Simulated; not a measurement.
# F8Ga2, r2SCAN with spin-orbit coupling: a self-consistent calculation at fixed positions

Program: an electronic-structure code (development build), plane waves with its own PAW datasets. The cell is a known structure type with other elements put in, at an estimated volume. It was generated, and needn't be a real material.

## Input

Lengths are in Å, energies in eV and positions fractional. Keys for the starting density, mixing and convergence are left out.

```yaml
crystal:
  lattice:
    - [0.0, 4.601545, 0.0]
    - [4.492365, -2.300773, 0.0]
    - [0.080112, 2.300773, -7.787359]
  atoms:
    - { symbol: F, position: [0.252, 0.816, 0.606] }
    - { symbol: F, position: [0.042, 0.684, 0.894] }
    - { symbol: F, position: [0.748, 0.184, 0.394] }
    - { symbol: F, position: [0.958, 0.316, 0.106] }
    - { symbol: Ga, position: [0.323, 0.75, 0.75] }
    - { symbol: Ga, position: [0.677, 0.25, 0.25] }
    - { symbol: F, position: [0.394, 0.502, 0.714] }
    - { symbol: F, position: [0.606, 0.998, 0.786] }
    - { symbol: F, position: [0.606, 0.498, 0.286] }
    - { symbol: F, position: [0.394, 0.002, 0.214] }
kpoints:
  mp_grid: { grid: [5, 4, 3], shift: [0.0, 0.0, 0.5] }
magnetization:
  noncollinear: true
  spin_orbit: true
scf:
  occupations: { method: fermi_dirac }
hamiltonian:
  pseudopotentials: { kind: paw_fr }
  xc: r2scan
basis:
  ecutwfc: 500
```

## Result

- Free energy: -14022.4195 eV per cell, -1402.2419 eV per atom (its zero depends on the PAW datasets)
- Energy extrapolated to zero smearing: -14022.2051 eV per cell
- Valence electrons: 82
- k-points at the start of the run: 31
- Spin: spinor wavefunctions, with every site's spin moment under 0.01 μB

Electrons near each atom are the smooth valence density's integral over a sphere (radii in Å: F 0.96, Ga 1.40). The spheres may overlap, only waves up to 11 Å⁻¹ are summed, and the values aren't ionic charges.

| Atom | Electrons |
|---|---|
| F 1 | 7.07 |
| F 2 | 7.07 |
| F 3 | 7.07 |
| F 4 | 7.07 |
| Ga 5 | 22.19 |
| Ga 6 | 22.19 |
| F 7 | 7.08 |
| F 8 | 7.08 |
| F 9 | 7.08 |
| F 10 | 7.08 |

Long-wave Fourier components of the smooth valence density, as its integral over the cell times exp(-iG·r), in electrons:

| h k l | d, Å | Re | Im |
|---|---|---|---|
| 1 0 1 | 3.966 | 36.9 | 0.00 |
| 1 -1 0 | 3.966 | -36.9 | 0.00 |
| 1 0 0 | 3.956 | -16.5 | 0.00 |
| 1 -1 1 | 3.956 | -16.5 | 0.00 |
| 0 1 1 | 3.909 | -36.2 | 0.00 |
| 0 0 2 | 3.894 | -36.1 | 0.00 |
| 0 1 -1 | 3.874 | 31.7 | 0.00 |
| 1 0 2 | 3.223 | 12.5 | 0.00 |
| 1 -1 -1 | 3.223 | 12.5 | 0.00 |
| 1 0 -1 | 3.208 | -16.6 | 0.00 |
| 1 -1 2 | 3.208 | 16.6 | 0.00 |
| 1 0 3 | 2.485 | -7.23 | 0.00 |
| 1 -1 -2 | 2.485 | 7.23 | 0.00 |
| 1 1 1 | 2.481 | -19.6 | 0.00 |

A later search on this cell and these settings reached a lower state, so the state above isn't the ground state.
